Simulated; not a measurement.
# Bi2Co2, PBE +U: a self-consistent calculation at fixed positions

Program: an electronic-structure code (development build), plane waves with its own PAW datasets. The cell is a known structure type with other elements put in, at an estimated volume. It was generated, and needn't be a real material.

## Input

Lengths are in Å, energies in eV and positions fractional. Keys for the starting density, mixing and convergence are left out.

```yaml
crystal:
  lattice:
    - [4.556742, 0.0, 0.0]
    - [0.0, 4.556742, 0.0]
    - [0.0, 0.0, 4.426602]
  atoms:
    - { symbol: Bi, position: [0.0, 0.5, 0.3855] }
    - { symbol: Bi, position: [0.5, 0.0, 0.6145] }
    - { symbol: Co, position: [0.0, 0.0, 0.0], spin: 3, spin_axis: [0.44721, 0.0, 0.89443] }
    - { symbol: Co, position: [0.5, 0.5, 0.0], spin: 3, spin_axis: [0.44721, 0.0, -0.89443] }
kpoints:
  mp_grid: { grid: [4, 4, 4], shift: [0.0, 0.0, 0.5] }
magnetization:
  noncollinear: true
  spin_orbit: false
scf:
  occupations: { method: fermi_dirac, width: 0.015 }
hamiltonian:
  pseudopotentials: { kind: paw }
  xc: pbe
  hubbard:
    projectors: all-electron-ortho-atomic
    sites: [{ species: Co, l: d, u_eff: 2.19 }]
basis:
  ecutwfc: 420
```

## Result

- Free energy: -35040.4637 eV per cell, -8760.1159 eV per atom (its zero depends on the PAW datasets)
- Energy extrapolated to zero smearing: -35040.4610 eV per cell
- Valence electrons: 64
- k-points at the start of the run: 20
- Spin: spinor wavefunctions
- Total spin moment of the cell: about (0.3, 0.0, 0.0) μB

Electrons near each atom are the smooth valence density's integral over a sphere (radii in Å: Bi 1.40, Co 1.39). The spheres may overlap, only waves up to 11 Å⁻¹ are summed, and the values aren't ionic charges. The spin moments are the program's own, under a smooth weight round each atom that overlaps its neighbours', so an atom can show some of a neighbour's spin and they needn't add up to the total.

| Atom | Electrons | Spin moment (x, y, z), μB |
|---|---|---|
| Bi 1 | 12.80 | 0.00, 0.00, 0.01 |
| Bi 2 | 12.80 | 0.00, 0.00, -0.01 |
| Co 3 | 16.15 | 0.13, 0.00, 1.78 |
| Co 4 | 16.15 | 0.13, 0.00, -1.78 |

Eigenvalues of the Hubbard occupation matrices (spin and orbital together):

- Co 3 3d: 0.10 0.10 0.90 0.91 0.94 0.96 0.96 0.97 0.98 0.98
- Co 4 3d: 0.10 0.10 0.90 0.91 0.94 0.96 0.96 0.97 0.98 0.98

Long-wave Fourier components of the smooth valence density, as its integral over the cell times exp(-iG·r), in electrons:

| h k l | d, Å | Re | Im |
|---|---|---|---|
| 0 0 1 | 4.427 | 12.9 | 0.00 |
| 1 1 0 | 3.222 | 9.03 | -0.01 |
| 1 -1 0 | 3.222 | 9.03 | -0.01 |
| 0 1 1 | 3.175 | 0.00 | 11.0 |
| 0 1 -1 | 3.175 | 0.00 | -11.0 |
| 1 0 1 | 3.175 | 0.02 | -11.0 |
| 1 0 -1 | 3.175 | -0.02 | 11.0 |
| 1 1 1 | 2.605 | 33.2 | 0.00 |
| 1 1 -1 | 2.605 | 33.2 | 0.00 |
| 1 -1 1 | 2.605 | 33.2 | 0.00 |
| 1 -1 -1 | 2.605 | 33.2 | 0.00 |
| 0 2 0 | 2.278 | 32.2 | 0.00 |
| 2 0 0 | 2.278 | 32.3 | -0.01 |
| 0 0 2 | 2.213 | 22.2 | 0.00 |

A later search on this cell and these settings reached a state 15 meV per atom lower, so the state above isn't the ground state.
